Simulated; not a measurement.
# B2Co2Sm, PBE: a self-consistent calculation at fixed positions

Program: an electronic-structure code (development build), plane waves with its own PAW datasets. The cell is strained, with displaced atoms. It was generated, and needn't be a real material.

## Input

Lengths are in Å, energies in eV and positions fractional. Keys for the starting density, mixing and convergence are left out.

```yaml
crystal:
  lattice:
    - [-0.033713, 3.594564, 0.030104]
    - [3.615915, -0.033713, 0.008891]
    - [1.779016, 1.739507, -4.855231]
  atoms:
    - { symbol: B, position: [0.390757, 0.403039, 0.220947] }
    - { symbol: B, position: [0.634577, 0.6309, 0.752281] }
    - { symbol: Co, position: [0.793916, 0.247064, 0.482587], spin: 3.0 }
    - { symbol: Co, position: [0.252736, 0.741083, 0.508943], spin: -3.0 }
    - { symbol: Sm, position: [0.995871, 0.007687, 0.957234], spin: 5.0 }
kpoints:
  mp_grid: { grid: [5, 5, 4], shift: [0.5, 0.5, 0.5] }
magnetization:
  spin_polarized: true
scf:
  occupations: { method: methfessel_paxton, width: 0.178 }
hamiltonian:
  pseudopotentials: { kind: paw }
  xc: pbe
basis:
  ecutwfc: 420
```

## Result

- Free energy: -18809.2151 eV per cell, -3761.8430 eV per atom (its zero depends on the PAW datasets)
- Energy extrapolated to zero smearing: -18809.2136 eV per cell
- Valence electrons: 56
- k-points at the start of the run: 50
- Spin: collinear
- Total spin moment of the cell: about 5.0 μB

Electrons near each atom are the smooth valence density's integral over a sphere (radii in Å: B 1.15, Co 1.39, Sm 1.40). The spheres may overlap, only waves up to 11 Å⁻¹ are summed, and the values aren't ionic charges. The spin moments are the program's own, from other spheres that don't overlap.

| Atom | Electrons | Spin moment, μB |
|---|---|---|
| B 1 | 2.64 | 0.01 |
| B 2 | 2.78 | 0.01 |
| Co 3 | 16.97 | -0.30 |
| Co 4 | 16.99 | -0.28 |
| Sm 5 | 13.91 | 5.22 |

Long-wave Fourier components of the smooth valence density, as its integral over the cell times exp(-iG·r), in electrons:

| h k l | d, Å | Re | Im |
|---|---|---|---|
| 0 0 1 | 4.874 | -17.7 | 2.53 |
| 0 1 0 | 3.396 | 6.77 | -0.20 |
| 1 0 0 | 3.390 | 10.8 | -0.04 |
| 0 1 1 | 3.384 | 5.40 | 2.07 |
| 1 0 1 | 3.354 | 5.57 | 2.95 |
| 1 -1 0 | 2.573 | -13.2 | 4.82 |
| 1 1 1 | 2.525 | -13.7 | 3.42 |
| 0 0 2 | 2.437 | 25.9 | 4.35 |
| 1 0 -1 | 2.431 | 3.12 | -0.98 |
| 0 1 -1 | 2.423 | 9.74 | -2.27 |
| 0 1 2 | 2.411 | 10.3 | 3.51 |
| 1 0 2 | 2.390 | 5.83 | 3.72 |
| 1 -1 -1 | 2.283 | 26.6 | -5.58 |
| 1 -1 1 | 2.268 | 26.9 | -1.20 |

This state isn't known to be the ground state. An open f shell has many self-consistent states, and a run often ends in a higher one.
